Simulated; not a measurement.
# Zn13Co, r2SCAN +U: a self-consistent calculation at fixed positions

Program: an electronic-structure code (development build), plane waves with its own PAW datasets. The cell is strained, with displaced atoms. It was generated, and needn't be a real material.

## Input

Lengths are in Å, energies in eV and positions fractional. Keys for the starting density, mixing and convergence are left out.

```yaml
crystal:
  lattice:
    - [3.773687, 3.697613, 3.937092]
    - [3.89091, -3.708186, 3.839629]
    - [3.116429, -0.098216, -3.879442]
  atoms:
    - { symbol: Zn, position: [0.342997, 0.784454, 0.310822] }
    - { symbol: Zn, position: [0.19648, 0.703383, 0.683454] }
    - { symbol: Zn, position: [0.562704, 0.275937, 0.693655] }
    - { symbol: Zn, position: [0.774786, 0.420524, 0.330447] }
    - { symbol: Co, position: [0.012105, 0.989244, 0.484138] }
    - { symbol: Zn, position: [0.293189, 0.02482, 0.829941] }
    - { symbol: Zn, position: [0.964762, 0.639746, 0.225512] }
    - { symbol: Zn, position: [0.615483, 0.017932, 0.184442] }
    - { symbol: Zn, position: [0.979098, 0.33452, 0.857582] }
    - { symbol: Zn, position: [0.235384, 0.216895, 0.421289] }
    - { symbol: Zn, position: [0.776909, 0.764537, 0.659961] }
    - { symbol: Zn, position: [0.6203, 0.586421, 0.95112] }
    - { symbol: Zn, position: [0.375588, 0.380912, 0.106528] }
    - { symbol: Zn, position: [0.039257, 0.000558, 0.051355] }
kpoints:
  mp_grid: { grid: [3, 3, 4], shift: [0.0, 0.0, 0.5] }
magnetization:
  spin_polarized: false
scf:
  occupations: { method: gaussian, width: 0.0689 }
hamiltonian:
  pseudopotentials: { kind: paw }
  xc: r2scan
  hubbard:
    sites: [{ species: Co, l: d, u_eff: 4.82 }]
    projectors: all-electron-ortho-atomic
basis:
  ecutwfc: 500
```

## Result

- Free energy: -48358.8071 eV per cell, -3454.2005 eV per atom (its zero depends on the PAW datasets)
- Energy extrapolated to zero smearing: -48358.8054 eV per cell
- Valence electrons: 173
- k-points at the start of the run: 18
- Spin: not polarised

Electrons near each atom are the smooth valence density's integral over a sphere (radii in Å: Zn 1.40, Co 1.39). The spheres may overlap, only waves up to 11 Å⁻¹ are summed, and the values aren't ionic charges.

| Atom | Electrons |
|---|---|
| Zn 1 | 11.56 |
| Zn 2 | 11.70 |
| Zn 3 | 11.26 |
| Zn 4 | 11.44 |
| Co 5 | 17.26 |
| Zn 6 | 11.76 |
| Zn 7 | 11.46 |
| Zn 8 | 11.28 |
| Zn 9 | 11.50 |
| Zn 10 | 11.50 |
| Zn 11 | 11.29 |
| Zn 12 | 11.67 |
| Zn 13 | 11.50 |
| Zn 14 | 11.90 |

Eigenvalues of the Hubbard occupation matrices (for one spin):

- Co 5 3d: 0.80 0.84 0.86 0.87 0.89

Long-wave Fourier components of the smooth valence density, as its integral over the cell times exp(-iG·r), in electrons:

| h k l | d, Å | Re | Im |
|---|---|---|---|
| 0 1 0 | 6.135 | 9.60 | 0.60 |
| 1 0 0 | 6.093 | 13.1 | -8.00 |
| 1 1 0 | 5.423 | 9.83 | -10.2 |
| 0 0 1 | 4.940 | -1.50 | -6.34 |
| 1 0 -1 | 4.036 | -14.0 | 3.88 |
| 0 1 -1 | 3.909 | -12.5 | -5.70 |
| 1 1 -1 | 3.882 | -10.8 | -8.87 |
| 0 1 1 | 3.789 | -9.95 | -4.60 |
| 1 -1 0 | 3.701 | 15.5 | -26.3 |
| 1 0 1 | 3.665 | -11.3 | 2.47 |
| 1 1 1 | 3.458 | -2.21 | -3.75 |
| 1 2 0 | 3.258 | 8.25 | 7.94 |
| 2 1 0 | 3.239 | 7.07 | -22.0 |
| 0 2 0 | 3.067 | 2.14 | 4.06 |

This state isn't known to be the ground state.
